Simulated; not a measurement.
# Au4Mg2Ga2KTe2La, a composed functional: a self-consistent calculation at fixed positions

Program: an electronic-structure code (development build), plane waves with its own PAW datasets. The cell is a stack of two films. It was generated, and needn't be a real material.

## Input

Lengths are in Å, energies in eV and positions fractional. Keys for the starting density, mixing and convergence are left out.

```yaml
crystal:
  lattice:
    - [4.529935, 0.002806, 0.053477]
    - [2.267395, 3.957817, 0.139545]
    - [0.198245, 0.482883, 17.639739]
  atoms:
    - { symbol: Au, position: [0.32629, 0.833413, 0.126883] }
    - { symbol: Au, position: [0.663865, 0.174117, 0.359753] }
    - { symbol: Au, position: [0.341837, 0.834595, 0.282362] }
    - { symbol: Au, position: [0.660771, 0.179065, 0.038877] }
    - { symbol: Mg, position: [0.667323, 0.169967, 0.199705] }
    - { symbol: Mg, position: [0.314794, 0.853466, 0.442257] }
    - { symbol: Ga, position: [0.994432, 0.511518, 0.081534] }
    - { symbol: Ga, position: [0.984763, 0.5087, 0.314759] }
    - { symbol: K, position: [0.690482, 0.658877, 0.926801] }
    - { symbol: Te, position: [0.69193, 0.654945, 0.559206] }
    - { symbol: Te, position: [0.999135, 0.020462, 0.782842] }
    - { symbol: La, position: [0.36712, 0.313451, 0.669303] }
kpoints:
  mp_grid: { grid: [5, 5, 1], shift: [0.0, 0.0, 0.5] }
magnetization:
  spin_polarized: false
scf:
  occupations: { method: gaussian, width: 0.2844 }
  lower_state_search: "off"
hamiltonian:
  pseudopotentials: { kind: paw }
  xc: { exchange: slater, correlation: pbe }
basis:
  ecutwfc: 420
```

## Result

- Free energy: -83240.5145 eV per cell, -6936.7095 eV per atom (its zero depends on the PAW datasets)
- Energy extrapolated to zero smearing: -83240.4331 eV per cell
- Valence electrons: 174
- k-points at the start of the run: 13
- Spin: not polarised

Electrons near each atom are the smooth valence density's integral over a sphere (radii in Å: Au 1.40, Mg 1.40, Ga 1.40, K 1.40, Te 1.40, La 1.40). The spheres may overlap, only waves up to 11 Å⁻¹ are summed, and the values aren't ionic charges.

| Atom | Electrons |
|---|---|
| Au 1 | 17.83 |
| Au 2 | 17.83 |
| Au 3 | 17.91 |
| Au 4 | 17.80 |
| Mg 5 | 8.91 |
| Mg 6 | 8.89 |
| Ga 7 | 11.94 |
| Ga 8 | 11.97 |
| K 9 | 7.87 |
| Te 10 | 14.19 |
| Te 11 | 14.10 |
| La 12 | 8.10 |

Long-wave Fourier components of the smooth valence density, as its integral over the cell times exp(-iG·r), in electrons:

| h k l | d, Å | Re | Im |
|---|---|---|---|
| 0 0 1 | 17.615 | 6.83 | -47.3 |
| 0 0 2 | 8.808 | -9.85 | -8.17 |
| 0 0 3 | 5.872 | 19.8 | -19.1 |
| 0 0 4 | 4.404 | -7.45 | -41.5 |
| 0 1 0 | 3.952 | 14.4 | 7.65 |
| 1 1 0 | 3.930 | 15.2 | -11.4 |
| 1 0 0 | 3.929 | -14.4 | 13.0 |
| 0 1 1 | 3.903 | 8.35 | -11.8 |
| 1 1 1 | 3.875 | 3.34 | 3.71 |
| 1 0 -1 | 3.841 | 13.0 | -11.8 |
| 1 0 1 | 3.829 | 0.77 | 18.7 |
| 0 1 -1 | 3.811 | -1.15 | -3.78 |
| 1 1 -1 | 3.797 | 8.03 | 13.3 |
| 0 1 2 | 3.683 | -11.7 | 13.2 |

This state isn't known to be the ground state.
